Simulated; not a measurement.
# K3GaF6, PBE: a self-consistent calculation at fixed positions

Program: an electronic-structure code (development build), plane waves with its own PAW datasets. The cell matches entry 2108655 of the Crystallography Open Database, at 0.995 times its volume per atom.

## Input

Lengths are in Å, energies in eV and positions fractional. Keys for the starting density, mixing and convergence are left out.

```yaml
crystal:
  lattice:
    - [0.0, 4.325119, 4.325119]
    - [4.325119, 0.0, 4.325119]
    - [4.325119, 4.325119, 0.0]
  atoms:
    - { symbol: K, position: [0.25, 0.25, 0.25] }
    - { symbol: K, position: [0.75, 0.75, 0.75] }
    - { symbol: K, position: [0.0, 0.0, 0.0] }
    - { symbol: Ga, position: [0.5, 0.5, 0.5] }
    - { symbol: F, position: [0.7098, 0.2902, 0.2902] }
    - { symbol: F, position: [0.2902, 0.7098, 0.2902] }
    - { symbol: F, position: [0.2902, 0.7098, 0.7098] }
    - { symbol: F, position: [0.7098, 0.2902, 0.7098] }
    - { symbol: F, position: [0.2902, 0.2902, 0.7098] }
    - { symbol: F, position: [0.7098, 0.7098, 0.2902] }
kpoints:
  mp_grid: { grid: [4, 4, 4], shift: [0.0, 0.0, 0.0] }
magnetization:
  spin_polarized: false
scf:
  occupations: { method: fermi_dirac }
  lower_state_search: "off"
hamiltonian:
  pseudopotentials: { kind: paw }
  xc: pbe
basis:
  ecutwfc: 420
```

## Result

- Free energy: -13257.0640 eV per cell, -1325.7064 eV per atom (its zero depends on the PAW datasets)
- Energy extrapolated to zero smearing: -13257.0640 eV per cell
- Valence electrons: 82
- k-points at the start of the run: 8
- Spin: not polarised

Electrons near each atom are the smooth valence density's integral over a sphere (radii in Å: K 1.40, Ga 1.40, F 0.96). The spheres may overlap, only waves up to 11 Å⁻¹ are summed, and the values aren't ionic charges.

| Atom | Electrons |
|---|---|
| K 1 | 7.80 |
| K 2 | 7.80 |
| K 3 | 7.92 |
| Ga 4 | 14.46 |
| F 5 | 6.76 |
| F 6 | 6.76 |
| F 7 | 6.76 |
| F 8 | 6.76 |
| F 9 | 6.76 |
| F 10 | 6.76 |

Long-wave Fourier components of the smooth valence density, as its integral over the cell times exp(-iG·r), in electrons:

| h k l | d, Å | Re | Im |
|---|---|---|---|
| 0 0 1 | 4.994 | -13.7 | 0.00 |
| 0 1 0 | 4.994 | -13.7 | 0.00 |
| 1 0 0 | 4.994 | -13.7 | 0.00 |
| 1 1 1 | 4.994 | -13.7 | 0.00 |
| 0 1 1 | 4.325 | 18.3 | 0.00 |
| 1 0 1 | 4.325 | 18.3 | 0.00 |
| 1 1 0 | 4.325 | 18.3 | 0.00 |
| 0 1 -1 | 3.058 | 16.0 | 0.00 |
| 1 0 -1 | 3.058 | 16.0 | 0.00 |
| 1 1 2 | 3.058 | 16.0 | 0.00 |
| 1 2 1 | 3.058 | 16.0 | 0.00 |
| 1 -1 0 | 3.058 | 16.0 | 0.00 |
| 2 1 1 | 3.058 | 16.0 | 0.00 |
| 0 1 2 | 2.608 | -1.99 | 0.00 |

This state isn't known to be the ground state.
